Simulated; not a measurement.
# Si6Ce3, a composed functional: a self-consistent calculation at fixed positions

Program: an electronic-structure code (development build), plane waves with its own PAW datasets. The cell is a known structure type with other elements put in, at an estimated volume. It was generated, and needn't be a real material.

## Input

Lengths are in Å, energies in eV and positions fractional. Keys for the starting density, mixing and convergence are left out.

```yaml
crystal:
  lattice:
    - [2.662824, 4.612144, 0.0]
    - [-2.662824, 4.612144, 0.0]
    - [0.0, 0.0, 7.258327]
  atoms:
    - { symbol: Si, position: [0.164, 0.164, 0.5] }
    - { symbol: Si, position: [0.836, 0.328, 0.83333] }
    - { symbol: Si, position: [0.672, 0.164, 0.16667] }
    - { symbol: Si, position: [0.836, 0.836, 0.5] }
    - { symbol: Si, position: [0.164, 0.672, 0.83333] }
    - { symbol: Si, position: [0.328, 0.836, 0.16667] }
    - { symbol: Ce, position: [0.5, 0.5, 0.5] }
    - { symbol: Ce, position: [0.5, 0.0, 0.83333] }
    - { symbol: Ce, position: [0.0, 0.5, 0.16667] }
kpoints:
  mp_grid: { grid: [4, 4, 3], shift: [0.0, 0.0, 0.0] }
magnetization:
  spin_polarized: false
scf:
  occupations: { method: fermi_dirac }
  lower_state_search: "off"
hamiltonian:
  pseudopotentials: { kind: paw }
  xc: { exchange: pbe, correlation: lyp }
basis:
  ecutwfc: 420
```

## Result

- Free energy: -23527.6942 eV per cell, -2614.1882 eV per atom (its zero depends on the PAW datasets)
- Energy extrapolated to zero smearing: -23527.4459 eV per cell
- Valence electrons: 60
- k-points at the start of the run: 8
- Spin: not polarised

Electrons near each atom are the smooth valence density's integral over a sphere (radii in Å: Si 1.40, Ce 1.40). The spheres may overlap, only waves up to 11 Å⁻¹ are summed, and the values aren't ionic charges.

| Atom | Electrons |
|---|---|
| Si 1 | 3.26 |
| Si 2 | 3.26 |
| Si 3 | 3.26 |
| Si 4 | 3.26 |
| Si 5 | 3.26 |
| Si 6 | 3.26 |
| Ce 7 | 9.55 |
| Ce 8 | 9.55 |
| Ce 9 | 9.55 |

Long-wave Fourier components of the smooth valence density, as its integral over the cell times exp(-iG·r), in electrons:

| h k l | d, Å | Re | Im |
|---|---|---|---|
| 0 1 0 | 4.612 | -5.12 | 0.00 |
| 1 0 0 | 4.612 | -5.12 | 0.00 |
| 1 1 0 | 4.612 | -5.12 | 0.00 |
| 0 1 1 | 3.893 | 4.72 | 8.17 |
| 0 1 -1 | 3.893 | 4.72 | -8.17 |
| 1 0 1 | 3.893 | 4.72 | -8.17 |
| 1 0 -1 | 3.893 | 4.72 | 8.17 |
| 1 1 1 | 3.893 | -9.44 | 0.00 |
| 1 1 -1 | 3.893 | -9.44 | 0.00 |
| 0 1 2 | 2.852 | -3.17 | 5.49 |
| 0 1 -2 | 2.852 | -3.17 | -5.49 |
| 1 0 2 | 2.852 | -3.17 | -5.49 |
| 1 0 -2 | 2.852 | -3.17 | 5.49 |
| 1 1 2 | 2.852 | 6.34 | 0.00 |

This state isn't known to be the ground state.
